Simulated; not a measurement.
# ScPd, a composed functional: a self-consistent calculation at fixed positions

Program: an electronic-structure code (development build), plane waves with its own PAW datasets. The cell is a known structure type with other elements put in, at an estimated volume. It was generated, and needn't be a real material.

## Input

Lengths are in Å, energies in eV and positions fractional. Keys for the starting density, mixing and convergence are left out.

```yaml
crystal:
  lattice:
    - [3.226598, 0.0, 0.0]
    - [0.0, 3.226598, 0.0]
    - [0.0, 0.0, 3.226598]
  atoms:
    - { symbol: Sc, position: [0.0, 0.0, 0.0] }
    - { symbol: Pd, position: [0.5, 0.5, 0.5] }
kpoints:
  mp_grid: { grid: [4, 4, 4], shift: [0, 0, 0] }
magnetization:
  spin_polarized: false
scf:
  occupations: { method: fermi_dirac }
hamiltonian:
  pseudopotentials: { kind: paw }
  xc: { preset: r2scan0, exx: 0.393 }
basis:
  ecutwfc: 500
```

## Result

The hybrid ran on the mesh above. Its free energy and density were then corrected to a 6×6×6 mesh, by adding the change that an r2SCAN run showed between the two meshes.

- Free energy: -9125.4382 eV per cell, -4562.7191 eV per atom (its zero depends on the PAW datasets)
- Valence electrons: 29
- k-points at the start of the run: 10
- Spin: not polarised

Electrons near each atom are the smooth valence density's integral over a sphere (radii in Å: Sc 1.40, Pd 1.40). The spheres may overlap, only waves up to 11 Å⁻¹ are summed, and the values aren't ionic charges.

| Atom | Electrons |
|---|---|
| Sc 1 | 9.52 |
| Pd 2 | 17.56 |

Long-wave Fourier components of the smooth valence density, as its integral over the cell times exp(-iG·r), in electrons:

| h k l | d, Å | Re | Im |
|---|---|---|---|
| 0 0 1 | 3.227 | -5.80 | 0.00 |
| 0 1 0 | 3.227 | -5.80 | 0.00 |
| 1 0 0 | 3.227 | -5.80 | 0.00 |
| 0 1 1 | 2.281 | 13.5 | 0.00 |
| 0 1 -1 | 2.281 | 13.5 | 0.00 |
| 1 0 1 | 2.281 | 13.5 | 0.00 |
| 1 0 -1 | 2.281 | 13.5 | 0.00 |
| 1 1 0 | 2.281 | 13.5 | 0.00 |
| 1 -1 0 | 2.281 | 13.5 | 0.00 |
| 1 1 1 | 1.863 | -2.85 | 0.00 |
| 1 1 -1 | 1.863 | -2.85 | 0.00 |
| 1 -1 1 | 1.863 | -2.85 | 0.00 |
| 1 -1 -1 | 1.863 | -2.85 | 0.00 |
| 0 0 2 | 1.613 | 7.76 | 0.00 |

This state isn't known to be the ground state.
